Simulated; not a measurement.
# Si10Pb2, r2SCAN: a self-consistent calculation at fixed positions

Program: an electronic-structure code (development build), plane waves with its own PAW datasets. The cell is disordered. It was generated, and needn't be a real material.

## Input

Lengths are in Å, energies in eV and positions fractional. Keys for the starting density, mixing and convergence are left out.

```yaml
crystal:
  lattice:
    - [5.61854, 0.337633, -0.573954]
    - [-0.201422, 5.859928, 1.264861]
    - [-0.446237, 0.234619, 7.150868]
  atoms:
    - { symbol: Si, position: [0.804031, 0.11987, 0.208284] }
    - { symbol: Si, position: [0.116871, 0.433764, 0.266801] }
    - { symbol: Si, position: [0.231373, 0.553679, 0.61948] }
    - { symbol: Si, position: [0.624063, 0.501174, 0.26116] }
    - { symbol: Pb, position: [0.106934, 0.047689, 0.592743] }
    - { symbol: Pb, position: [0.306475, 0.87748, 0.267892] }
    - { symbol: Si, position: [0.850323, 0.303641, 0.793535] }
    - { symbol: Si, position: [0.396973, 0.746735, 0.924017] }
    - { symbol: Si, position: [0.594032, 0.121331, 0.531858] }
    - { symbol: Si, position: [0.865088, 0.774684, 0.00762] }
    - { symbol: Si, position: [0.762411, 0.707768, 0.542035] }
    - { symbol: Si, position: [0.288417, 0.310898, 0.984391] }
kpoints:
  mp_grid: { grid: [3, 3, 3], shift: [0.0, 0.5, 0.0] }
magnetization:
  spin_polarized: false
scf:
  occupations: { method: fermi_dirac }
  lower_state_search: "off"
hamiltonian:
  pseudopotentials: { kind: paw }
  xc: r2scan
basis:
  ecutwfc: 500
```

## Result

- Free energy: -30222.5246 eV per cell, -2518.5437 eV per atom (its zero depends on the PAW datasets)
- Energy extrapolated to zero smearing: -30222.4460 eV per cell
- Valence electrons: 68
- k-points at the start of the run: 14
- Spin: not polarised

Electrons near each atom are the smooth valence density's integral over a sphere (radii in Å: Si 1.40, Pb 1.40). The spheres may overlap, only waves up to 11 Å⁻¹ are summed, and the values aren't ionic charges.

| Atom | Electrons |
|---|---|
| Si 1 | 3.09 |
| Si 2 | 3.21 |
| Si 3 | 3.10 |
| Si 4 | 3.24 |
| Pb 5 | 12.17 |
| Pb 6 | 12.16 |
| Si 7 | 3.05 |
| Si 8 | 3.12 |
| Si 9 | 3.16 |
| Si 10 | 3.01 |
| Si 11 | 3.13 |
| Si 12 | 3.12 |

Long-wave Fourier components of the smooth valence density, as its integral over the cell times exp(-iG·r), in electrons:

| h k l | d, Å | Re | Im |
|---|---|---|---|
| 0 0 1 | 6.854 | -9.72 | -6.42 |
| 0 1 0 | 5.811 | 12.9 | 3.60 |
| 1 0 0 | 5.578 | 4.77 | -13.5 |
| 0 1 1 | 5.100 | -1.65 | 0.59 |
| 1 0 -1 | 4.730 | -0.94 | -3.43 |
| 1 1 0 | 4.117 | 8.18 | -13.8 |
| 1 0 1 | 4.011 | -8.71 | 10.8 |
| 0 1 -1 | 3.972 | -14.4 | 2.98 |
| 1 -1 0 | 3.937 | -0.25 | -3.37 |
| 1 -1 -1 | 3.934 | -1.64 | -6.76 |
| 1 1 1 | 3.614 | -7.15 | 4.76 |
| 1 1 -1 | 3.450 | -0.27 | 6.14 |
| 0 0 2 | 3.427 | -3.88 | -6.77 |
| 0 1 2 | 3.336 | -3.57 | -9.15 |

This state isn't known to be the ground state.
